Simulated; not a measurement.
# Ge4Er4Co2, PBE: a self-consistent calculation at fixed positions

Program: an electronic-structure code (development build), plane waves with its own PAW datasets. The cell is a known structure type with other elements put in, then strained and with its atoms displaced. It was generated, and needn't be a real material.

## Input

Lengths are in Å, energies in eV and positions fractional. Keys for the starting density, mixing and convergence are left out.

```yaml
crystal:
  lattice:
    - [0.114208, 4.175325, -0.094659]
    - [5.212555, -1.942762, 0.087653]
    - [-0.389054, 2.277502, -9.269479]
  atoms:
    - { symbol: Ge, position: [0.363029, 0.273909, 0.556629] }
    - { symbol: Ge, position: [0.656877, 0.735121, 0.435371] }
    - { symbol: Er, position: [0.173259, 0.277002, 0.889861] }
    - { symbol: Er, position: [0.823806, 0.744941, 0.096679] }
    - { symbol: Er, position: [0.997405, 0.676198, 0.679519] }
    - { symbol: Er, position: [0.994864, 0.316325, 0.326557] }
    - { symbol: Co, position: [0.296909, 0.939657, 0.362021] }
    - { symbol: Co, position: [0.712093, 0.079667, 0.616397] }
    - { symbol: Ge, position: [0.478198, 0.862154, 0.867073] }
    - { symbol: Ge, position: [0.493308, 0.124492, 0.12938] }
kpoints:
  mp_grid: { grid: [5, 4, 2], shift: [0.0, 0.0, 0.0] }
magnetization:
  spin_polarized: false
scf:
  occupations: { method: fermi_dirac }
  lower_state_search: "off"
hamiltonian:
  pseudopotentials: { kind: paw }
  xc: pbe
basis:
  ecutwfc: 420
```

## Result

- Free energy: -75782.5833 eV per cell, -7578.2583 eV per atom (its zero depends on the PAW datasets)
- Energy extrapolated to zero smearing: -75781.4452 eV per cell
- Valence electrons: 178
- k-points at the start of the run: 22
- Spin: not polarised

Electrons near each atom are the smooth valence density's integral over a sphere (radii in Å: Ge 1.40, Er 1.40, Co 1.39). The spheres may overlap, only waves up to 11 Å⁻¹ are summed, and the values aren't ionic charges.

| Atom | Electrons |
|---|---|
| Ge 1 | 13.19 |
| Ge 2 | 13.12 |
| Er 3 | 20.01 |
| Er 4 | 20.02 |
| Er 5 | 20.06 |
| Er 6 | 20.06 |
| Co 7 | 16.74 |
| Co 8 | 16.76 |
| Ge 9 | 13.08 |
| Ge 10 | 13.13 |

Long-wave Fourier components of the smooth valence density, as its integral over the cell times exp(-iG·r), in electrons:

| h k l | d, Å | Re | Im |
|---|---|---|---|
| 0 0 1 | 9.211 | -14.9 | -0.22 |
| 0 1 0 | 5.255 | 21.7 | -1.02 |
| 0 1 -1 | 4.683 | 1.64 | 8.95 |
| 0 0 2 | 4.606 | 2.19 | 2.35 |
| 0 1 1 | 4.455 | -3.67 | -0.78 |
| 1 0 1 | 3.881 | 5.87 | -1.24 |
| 1 0 0 | 3.848 | 6.06 | 0.02 |
| 1 -1 1 | 3.769 | 6.56 | -0.68 |
| 1 -1 0 | 3.677 | -1.50 | 0.19 |
| 0 1 -2 | 3.567 | -8.32 | 1.07 |
| 0 1 2 | 3.369 | 15.3 | -2.31 |
| 1 0 2 | 3.356 | 19.5 | 6.47 |
| 1 -1 2 | 3.325 | -10.4 | 1.68 |
| 1 0 -1 | 3.292 | -5.49 | -4.27 |

This state isn't known to be the ground state.
